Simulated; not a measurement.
# PdMnGe2Ir2, r2SCAN0: a self-consistent calculation at fixed positions

Program: an electronic-structure code (development build), plane waves with its own PAW datasets. The cell is a crystal's, with a point defect. It was generated, and needn't be a real material.

## Input

Lengths are in Å, energies in eV and positions fractional. Keys for the starting density, mixing and convergence are left out.

```yaml
crystal:
  lattice:
    - [-2.85712, 5.705199, 2.711124]
    - [3.053705, -0.028994, 2.965697]
    - [2.923736, 2.835421, 0.100974]
  atoms:
    - { symbol: Pd, position: [0.006768, 0.048122, 0.919298], spin: 1.0 }
    - { symbol: Mn, position: [0.533456, 0.467829, 0.032266], spin: -4.5 }
    - { symbol: Ge, position: [0.144634, 0.352286, 0.290969] }
    - { symbol: Ge, position: [0.609578, 0.830189, 0.265399] }
    - { symbol: Ir, position: [0.30208, 0.691665, 0.54407], spin: 1.0 }
    - { symbol: Ir, position: [0.722207, 0.269017, 0.497328], spin: -1.0 }
kpoints:
  mp_grid: { grid: [2, 3, 3], shift: [0, 0, 0] }
magnetization:
  spin_polarized: true
scf:
  occupations: { method: fermi_dirac }
hamiltonian:
  pseudopotentials: { kind: paw }
  xc: r2scan0
basis:
  ecutwfc: 500
```

## Result

The hybrid ran on the mesh above. Its free energy and density were then corrected to a 3×5×6 mesh, by adding the change that an r2SCAN run showed between the two meshes.

- Free energy: -43378.5739 eV per cell, -7229.7623 eV per atom (its zero depends on the PAW datasets)
- Valence electrons: 95
- k-points at the start of the run: 10
- Spin: collinear
- Total spin moment of the cell: about -3.7 μB

Electrons near each atom are the smooth valence density's integral over a sphere (radii in Å: Pd 1.40, Mn 1.40, Ge 1.40, Ir 1.40). The spheres may overlap, only waves up to 11 Å⁻¹ are summed, and the values aren't ionic charges. The spin moments are the program's own, from other spheres that don't overlap.

| Atom | Electrons | Spin moment, μB |
|---|---|---|
| Pd 1 | 17.69 | 0.06 |
| Mn 2 | 14.69 | -3.77 |
| Ge 3 | 13.74 | 0.03 |
| Ge 4 | 14.54 | 0.04 |
| Ir 5 | 16.54 | 0.03 |
| Ir 6 | 16.23 | -0.05 |

Long-wave Fourier components of the smooth valence density, as its integral over the cell times exp(-iG·r), in electrons:

| h k l | d, Å | Re | Im |
|---|---|---|---|
| 1 0 0 | 6.477 | -6.58 | 0.80 |
| 0 1 1 | 3.583 | 5.98 | 5.00 |
| 0 1 0 | 3.527 | -5.35 | -6.05 |
| 1 -1 0 | 3.433 | 7.81 | 22.9 |
| 1 0 1 | 3.421 | 7.68 | 11.8 |
| 1 1 1 | 3.387 | 0.96 | 21.4 |
| 2 0 0 | 3.239 | 3.16 | -22.1 |
| 0 0 1 | 3.236 | -3.24 | -13.0 |
| 1 -1 -1 | 2.933 | 20.3 | -5.35 |
| 2 0 1 | 2.851 | 15.2 | -1.83 |
| 1 1 0 | 2.845 | 21.3 | -6.75 |
| 2 -1 0 | 2.702 | 15.8 | 2.25 |
| 2 1 1 | 2.634 | 13.2 | -0.53 |
| 1 0 -1 | 2.554 | 1.46 | -5.59 |

This state isn't known to be the ground state.
